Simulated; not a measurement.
# IFCl, a composed functional: a self-consistent calculation at fixed positions

Program: an electronic-structure code (development build), plane waves with its own PAW datasets. The system is an isolated atom, molecule or cluster in a periodic box.

## Input

Lengths are in Å, energies in eV and positions fractional. Keys for the starting density, mixing and convergence are left out.

```yaml
crystal:
  lattice:
    - [11.068861, 0.0, 0.0]
    - [0.0, 14.242939, 0.0]
    - [0.0, 0.0, 12.201316]
  atoms:
    - { symbol: I, position: [0.49177555, 0.515585629, 0.484693544] }
    - { symbol: F, position: [0.465729825, 0.638059339, 0.422503493] }
    - { symbol: Cl, position: [0.534270175, 0.361940661, 0.577496507] }
kpoints:
  mp_grid: { grid: [1, 1, 1], shift: [0, 0, 0] }
magnetization:
  spin_polarized: true
scf:
  occupations: { method: gaussian, width: 0.1863 }
hamiltonian:
  pseudopotentials: { kind: paw }
  xc: { preset: r2scan0, exx: 0.184 }
basis:
  ecutwfc: 500
```

## Result

- Free energy: -9418.8768 eV per cell, -3139.6256 eV per atom (its zero depends on the PAW datasets)
- Energy extrapolated to zero smearing: -9418.8768 eV per cell
- Valence electrons: 31
- k-points at the start of the run: 1
- Spin: collinear
- Total spin moment of the cell: about 1.0 μB

Electrons near each atom are the smooth valence density's integral over a sphere (radii in Å: I 1.40, F 0.96, Cl 1.28). The spheres may overlap, only waves up to 11 Å⁻¹ are summed, and the values aren't ionic charges. The spin moments are the program's own, from other spheres that don't overlap.

| Atom | Electrons | Spin moment, μB |
|---|---|---|
| I 1 | 15.01 | 0.14 |
| F 2 | 6.73 | 0.09 |
| Cl 3 | 6.11 | 0.22 |

Long-wave Fourier components of the smooth valence density, as its integral over the cell times exp(-iG·r), in electrons:

| h k l | d, Å | Re | Im |
|---|---|---|---|
| 0 1 0 | 14.243 | -25.2 | 1.70 |
| 0 0 1 | 12.201 | -28.3 | -1.65 |
| 1 0 0 | 11.069 | -29.4 | -0.88 |
| 0 1 1 | 9.266 | 28.3 | -0.17 |
| 0 1 -1 | 9.266 | 18.2 | -3.32 |
| 1 1 0 | 8.740 | 26.2 | -0.96 |
| 1 -1 0 | 8.740 | 21.6 | 2.64 |
| 1 0 1 | 8.198 | 25.4 | 2.55 |
| 1 0 -1 | 8.198 | 28.2 | -0.81 |
| 0 2 0 | 7.122 | 12.5 | -3.38 |
| 1 1 1 | 7.105 | -27.9 | -0.65 |
| 1 1 -1 | 7.105 | -20.2 | 2.62 |
| 1 -1 1 | 7.105 | -14.5 | -4.15 |
| 1 -1 -1 | 7.105 | -25.7 | -1.13 |

This state isn't known to be the ground state.
